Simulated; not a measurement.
# Zn2B2CaP2, PBE: a self-consistent calculation at fixed positions

Program: an electronic-structure code (development build), plane waves with its own PAW datasets. The cell is a known structure type with other elements put in, then strained and with its atoms displaced. It was generated, and needn't be a real material.

## Input

Lengths are in Å, energies in eV and positions fractional. Keys for the starting density, mixing and convergence are left out.

```yaml
crystal:
  lattice:
    - [2.622272, 4.547281, -0.020839]
    - [-2.459902, 4.453537, -0.094789]
    - [0.109497, -0.098847, 7.986962]
  atoms:
    - { symbol: Zn, position: [0.656276, 0.664384, 0.702076] }
    - { symbol: Zn, position: [0.340538, 0.313023, 0.297933] }
    - { symbol: B, position: [0.646203, 0.661731, 0.440444] }
    - { symbol: B, position: [0.318589, 0.346942, 0.543058] }
    - { symbol: Ca, position: [0.984077, 0.003036, 0.007143] }
    - { symbol: P, position: [0.655577, 0.669947, 0.24748] }
    - { symbol: P, position: [0.33277, 0.346317, 0.748045] }
kpoints:
  mp_grid: { grid: [4, 4, 3], shift: [0.0, 0.5, 0.5] }
magnetization:
  spin_polarized: false
scf:
  occupations: { method: fermi_dirac }
  lower_state_search: "off"
hamiltonian:
  pseudopotentials: { kind: paw }
  xc: pbe
basis:
  ecutwfc: 420
```

## Result

- Free energy: -10272.6828 eV per cell, -1467.5261 eV per atom (its zero depends on the PAW datasets)
- Energy extrapolated to zero smearing: -10272.6452 eV per cell
- Valence electrons: 50
- k-points at the start of the run: 24
- Spin: not polarised

Electrons near each atom are the smooth valence density's integral over a sphere (radii in Å: Zn 1.40, B 1.15, Ca 1.40, P 1.39). The spheres may overlap, only waves up to 11 Å⁻¹ are summed, and the values aren't ionic charges.

| Atom | Electrons |
|---|---|
| Zn 1 | 11.05 |
| Zn 2 | 11.19 |
| B 3 | 3.05 |
| B 4 | 2.95 |
| Ca 5 | 8.20 |
| P 6 | 4.93 |
| P 7 | 4.75 |

Long-wave Fourier components of the smooth valence density, as its integral over the cell times exp(-iG·r), in electrons:

| h k l | d, Å | Re | Im |
|---|---|---|---|
| 0 0 1 | 7.982 | -3.07 | -0.66 |
| 1 1 0 | 4.497 | -7.63 | -0.36 |
| 1 0 0 | 4.494 | -9.47 | 0.25 |
| 0 1 0 | 4.354 | -7.52 | -0.51 |
| 0 0 2 | 3.991 | -11.6 | -0.43 |
| 1 1 -1 | 3.962 | 1.38 | -0.26 |
| 1 0 1 | 3.937 | 2.02 | 0.94 |
| 1 0 -1 | 3.895 | 20.9 | 1.04 |
| 0 1 -1 | 3.884 | 21.5 | 1.68 |
| 1 1 1 | 3.875 | 20.5 | 1.84 |
| 0 1 1 | 3.763 | 0.28 | -1.48 |
| 1 1 -2 | 3.024 | 19.9 | 2.19 |
| 1 0 2 | 3.003 | 20.6 | -0.18 |
| 0 1 -2 | 2.998 | 5.35 | 0.08 |

This state isn't known to be the ground state.
